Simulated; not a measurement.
# Pd2Sc2O4, PBE: a self-consistent calculation at fixed positions

Program: an electronic-structure code (development build), plane waves with its own PAW datasets. The cell is a known structure type with other elements put in, then strained and with its atoms displaced. It was generated, and needn't be a real material.

## Input

Lengths are in Å, energies in eV and positions fractional. Keys for the starting density, mixing and convergence are left out.

```yaml
crystal:
  lattice:
    - [1.569324, 2.715944, -0.008937]
    - [-1.563832, 2.712774, -0.010222]
    - [0.004897, -0.042167, 12.037099]
  atoms:
    - { symbol: Pd, position: [0.347179, 0.338231, 0.247487] }
    - { symbol: Pd, position: [0.69872, 0.647846, 0.7522] }
    - { symbol: Sc, position: [0.987145, 0.016032, 0.996605] }
    - { symbol: Sc, position: [0.983374, 0.005917, 0.49974] }
    - { symbol: O, position: [0.334569, 0.329082, 0.081033] }
    - { symbol: O, position: [0.68466, 0.648737, 0.580119] }
    - { symbol: O, position: [0.332754, 0.330431, 0.421981] }
    - { symbol: O, position: [0.651668, 0.6698, 0.922226] }
kpoints:
  mp_grid: { grid: [7, 7, 2], shift: [0.5, 0.0, 0.0] }
magnetization:
  spin_polarized: false
scf:
  occupations: { method: fermi_dirac }
  lower_state_search: "off"
hamiltonian:
  pseudopotentials: { kind: paw }
  xc: pbe
basis:
  ecutwfc: 420
```

## Result

- Free energy: -20494.4518 eV per cell, -2561.8065 eV per atom (its zero depends on the PAW datasets)
- Energy extrapolated to zero smearing: -20494.4278 eV per cell
- Valence electrons: 82
- k-points at the start of the run: 50
- Spin: not polarised

Electrons near each atom are the smooth valence density's integral over a sphere (radii in Å: Pd 1.40, Sc 1.40, O 0.95). The spheres may overlap, only waves up to 11 Å⁻¹ are summed, and the values aren't ionic charges.

| Atom | Electrons |
|---|---|
| Pd 1 | 17.15 |
| Pd 2 | 17.14 |
| Sc 3 | 10.46 |
| Sc 4 | 10.47 |
| O 5 | 5.78 |
| O 6 | 5.78 |
| O 7 | 5.78 |
| O 8 | 5.81 |

Long-wave Fourier components of the smooth valence density, as its integral over the cell times exp(-iG·r), in electrons:

| h k l | d, Å | Re | Im |
|---|---|---|---|
| 0 0 1 | 12.037 | 0.49 | 0.17 |
| 0 0 2 | 6.018 | -1.17 | 0.14 |
| 0 0 3 | 4.012 | -1.32 | 0.42 |
| 0 0 4 | 3.009 | 28.8 | 0.90 |
| 1 0 0 | 2.716 | -6.24 | 2.46 |
| 1 1 0 | 2.714 | -6.96 | 1.06 |
| 0 1 0 | 2.711 | -8.96 | -1.63 |
| 1 1 -1 | 2.652 | -24.7 | 0.84 |
| 1 0 -1 | 2.651 | 24.3 | -3.25 |
| 1 0 1 | 2.648 | -25.9 | 2.42 |
| 0 1 -1 | 2.647 | 24.0 | 0.79 |
| 1 1 1 | 2.644 | 24.9 | -2.15 |
| 0 1 1 | 2.643 | -23.5 | -0.93 |
| 1 1 -2 | 2.481 | 15.1 | -1.34 |

This state isn't known to be the ground state.
